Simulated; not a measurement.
# BF4, PBE: a self-consistent calculation at fixed positions

Program: an electronic-structure code (development build), plane waves with its own PAW datasets. The cell is a known structure type with other elements put in, at an estimated volume. It was generated, and needn't be a real material.

## Input

Lengths are in Å, energies in eV and positions fractional. Keys for the starting density, mixing and convergence are left out.

```yaml
crystal:
  lattice:
    - [-2.568306, 2.568306, 2.568306]
    - [2.568306, -2.568306, 2.568306]
    - [2.568306, 2.568306, -2.568306]
  atoms:
    - { symbol: B, position: [0.0, 0.0, 0.0] }
    - { symbol: F, position: [0.344, 0.344, 0.344] }
    - { symbol: F, position: [0.656, 0.0, 0.0] }
    - { symbol: F, position: [0.0, 0.0, 0.656] }
    - { symbol: F, position: [0.0, 0.656, 0.0] }
kpoints:
  mp_grid: { grid: [5, 5, 5], shift: [0.5, 0.5, 0.5] }
magnetization:
  spin_polarized: false
scf:
  occupations: { method: fermi_dirac }
  lower_state_search: "off"
hamiltonian:
  pseudopotentials: { kind: paw }
  xc: pbe
basis:
  ecutwfc: 420
```

## Result

- Free energy: -3387.9376 eV per cell, -677.5875 eV per atom (its zero depends on the PAW datasets)
- Energy extrapolated to zero smearing: -3387.8313 eV per cell
- Valence electrons: 31
- k-points at the start of the run: 10
- Spin: not polarised

Electrons near each atom are the smooth valence density's integral over a sphere (radii in Å: B 1.15, F 0.96). The spheres may overlap, only waves up to 11 Å⁻¹ are summed, and the values aren't ionic charges.

| Atom | Electrons |
|---|---|
| B 1 | 4.06 |
| F 2 | 6.61 |
| F 3 | 6.61 |
| F 4 | 6.61 |
| F 5 | 6.61 |

Long-wave Fourier components of the smooth valence density, as its integral over the cell times exp(-iG·r), in electrons:

| h k l | d, Å | Re | Im |
|---|---|---|---|
| 0 0 1 | 3.632 | 6.52 | 0.00 |
| 0 1 0 | 3.632 | 6.52 | 0.00 |
| 0 1 -1 | 3.632 | 6.52 | 0.00 |
| 1 0 0 | 3.632 | 6.52 | 0.00 |
| 1 0 -1 | 3.632 | 6.52 | 0.00 |
| 1 -1 0 | 3.632 | 6.52 | 0.00 |
| 1 1 -1 | 2.568 | -10.1 | 0.00 |
| 1 -1 1 | 2.568 | -10.1 | 0.00 |
| 1 -1 -1 | 2.568 | -10.1 | 0.00 |
| 0 1 1 | 2.097 | -1.56 | 10.7 |
| 0 1 -2 | 2.097 | -1.56 | 10.7 |
| 0 2 -1 | 2.097 | -1.56 | -10.7 |
| 1 0 1 | 2.097 | -1.56 | 10.7 |
| 1 0 -2 | 2.097 | -1.56 | 10.7 |

This state isn't known to be the ground state.
